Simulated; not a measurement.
# TmCo2Ge2, PBE: a self-consistent calculation at fixed positions

Program: an electronic-structure code (development build), plane waves with its own PAW datasets. The cell is a known structure type with other elements put in, then strained and with its atoms displaced. It was generated, and needn't be a real material.

## Input

Lengths are in Å, energies in eV and positions fractional. Keys for the starting density, mixing and convergence are left out.

```yaml
crystal:
  lattice:
    - [-0.0008, 3.888033, 0.01298]
    - [4.072462, -0.0008, 0.005526]
    - [2.028943, 1.927437, -5.138761]
  atoms:
    - { symbol: Tm, position: [0.990356, 0.019837, 0.982872] }
    - { symbol: Co, position: [0.741194, 0.249798, 0.492829] }
    - { symbol: Co, position: [0.233935, 0.763083, 0.501507] }
    - { symbol: Ge, position: [0.374019, 0.401359, 0.239528] }
    - { symbol: Ge, position: [0.596458, 0.625092, 0.748361] }
kpoints:
  mp_grid: { grid: [5, 5, 4], shift: [0.0, 0.5, 0.0] }
magnetization:
  spin_polarized: false
scf:
  occupations: { method: fermi_dirac }
  lower_state_search: "off"
hamiltonian:
  pseudopotentials: { kind: paw }
  xc: pbe
basis:
  ecutwfc: 420
```

## Result

- Free energy: -31756.2274 eV per cell, -6351.2455 eV per atom (its zero depends on the PAW datasets)
- Energy extrapolated to zero smearing: -31756.0097 eV per cell
- Valence electrons: 85
- k-points at the start of the run: 51
- Spin: not polarised

Electrons near each atom are the smooth valence density's integral over a sphere (radii in Å: Tm 1.40, Co 1.39, Ge 1.40). The spheres may overlap, only waves up to 11 Å⁻¹ are summed, and the values aren't ionic charges.

| Atom | Electrons |
|---|---|
| Tm 1 | 20.92 |
| Co 2 | 16.82 |
| Co 3 | 16.84 |
| Ge 4 | 13.34 |
| Ge 5 | 13.39 |

Long-wave Fourier components of the smooth valence density, as its integral over the cell times exp(-iG·r), in electrons:

| h k l | d, Å | Re | Im |
|---|---|---|---|
| 0 0 1 | 5.148 | -10.2 | 1.61 |
| 0 1 0 | 3.791 | 2.20 | -0.87 |
| 0 1 1 | 3.784 | 1.28 | 0.39 |
| 1 0 0 | 3.645 | 1.72 | -0.41 |
| 1 0 1 | 3.630 | 3.23 | 1.08 |
| 1 -1 0 | 2.813 | 9.07 | 3.18 |
| 1 1 1 | 2.812 | 9.24 | 0.19 |
| 0 1 -1 | 2.628 | 24.9 | -4.67 |
| 0 1 2 | 2.621 | 29.6 | 1.21 |
| 1 0 -1 | 2.581 | 24.1 | -0.14 |
| 0 0 2 | 2.574 | 19.3 | 2.52 |
| 1 0 2 | 2.565 | 25.6 | 5.95 |
| 1 1 0 | 2.474 | 39.2 | -0.01 |
| 1 -1 -1 | 2.471 | 36.7 | 3.40 |

This state isn't known to be the ground state.
